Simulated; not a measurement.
# Pb4Te4Pt6, r2SCAN: a self-consistent calculation at fixed positions

Program: an electronic-structure code (development build), plane waves with its own PAW datasets. The cell is a known structure type with other elements put in, then strained and with its atoms displaced. It was generated, and needn't be a real material.

## Input

Lengths are in Å, energies in eV and positions fractional. Keys for the starting density, mixing and convergence are left out.

```yaml
crystal:
  lattice:
    - [8.785022, 0.183044, 0.325297]
    - [0.126402, 5.944832, 0.139318]
    - [0.238981, 0.148214, 6.428418]
  atoms:
    - { symbol: Pb, position: [0.260095, 0.73845, 0.78839] }
    - { symbol: Pb, position: [0.745588, 0.256991, 0.207502] }
    - { symbol: Pb, position: [0.247833, 0.262355, 0.276339] }
    - { symbol: Pb, position: [0.760033, 0.765022, 0.757083] }
    - { symbol: Te, position: [0.944487, 0.263805, 0.656592] }
    - { symbol: Te, position: [0.550071, 0.251547, 0.653445] }
    - { symbol: Te, position: [0.4599, 0.751216, 0.328995] }
    - { symbol: Te, position: [0.047244, 0.724889, 0.334177] }
    - { symbol: Pt, position: [0.239223, 0.26038, 0.783243] }
    - { symbol: Pt, position: [0.738243, 0.75081, 0.214782] }
    - { symbol: Pt, position: [0.014294, 0.004978, 0.003006] }
    - { symbol: Pt, position: [0.504491, 0.510027, 0.99202] }
    - { symbol: Pt, position: [0.502621, 0.008405, 0.002977] }
    - { symbol: Pt, position: [0.988645, 0.501712, 0.008046] }
kpoints:
  mp_grid: { grid: [2, 3, 3], shift: [0.5, 0.5, 0.5] }
magnetization:
  spin_polarized: false
scf:
  occupations: { method: fermi_dirac, width: 0.1075 }
  lower_state_search: "off"
hamiltonian:
  pseudopotentials: { kind: paw }
  xc: r2scan
basis:
  ecutwfc: 500
```

## Result

- Free energy: -150886.9431 eV per cell, -10777.6388 eV per atom (its zero depends on the PAW datasets)
- Energy extrapolated to zero smearing: -150886.8387 eV per cell
- Valence electrons: 228
- k-points at the start of the run: 9
- Spin: not polarised

Electrons near each atom are the smooth valence density's integral over a sphere (radii in Å: Pb 1.40, Te 1.40, Pt 1.40). The spheres may overlap, only waves up to 11 Å⁻¹ are summed, and the values aren't ionic charges.

| Atom | Electrons |
|---|---|
| Pb 1 | 11.96 |
| Pb 2 | 11.98 |
| Pb 3 | 11.89 |
| Pb 4 | 11.94 |
| Te 5 | 14.11 |
| Te 6 | 14.15 |
| Te 7 | 14.28 |
| Te 8 | 14.14 |
| Pt 9 | 16.92 |
| Pt 10 | 17.03 |
| Pt 11 | 16.97 |
| Pt 12 | 17.01 |
| Pt 13 | 17.05 |
| Pt 14 | 17.03 |

Long-wave Fourier components of the smooth valence density, as its integral over the cell times exp(-iG·r), in electrons:

| h k l | d, Å | Re | Im |
|---|---|---|---|
| 1 0 0 | 8.762 | -0.73 | 2.06 |
| 0 0 1 | 6.410 | 46.1 | -1.55 |
| 0 1 0 | 5.936 | -5.43 | -0.29 |
| 1 0 1 | 5.363 | 15.5 | 2.95 |
| 1 1 0 | 5.007 | -17.5 | -1.75 |
| 1 0 -1 | 5.003 | -15.9 | 0.74 |
| 1 -1 0 | 4.827 | 11.4 | 3.25 |
| 0 1 1 | 4.455 | 30.4 | 4.21 |
| 2 0 0 | 4.381 | 27.6 | -4.33 |
| 0 1 -1 | 4.263 | -27.3 | 3.08 |
| 1 1 1 | 4.106 | -7.52 | -0.54 |
| 1 -1 1 | 3.864 | 7.31 | 0.62 |
| 1 -1 -1 | 3.848 | 9.20 | -2.43 |
| 1 1 -1 | 3.804 | -3.97 | -6.31 |

This state isn't known to be the ground state.
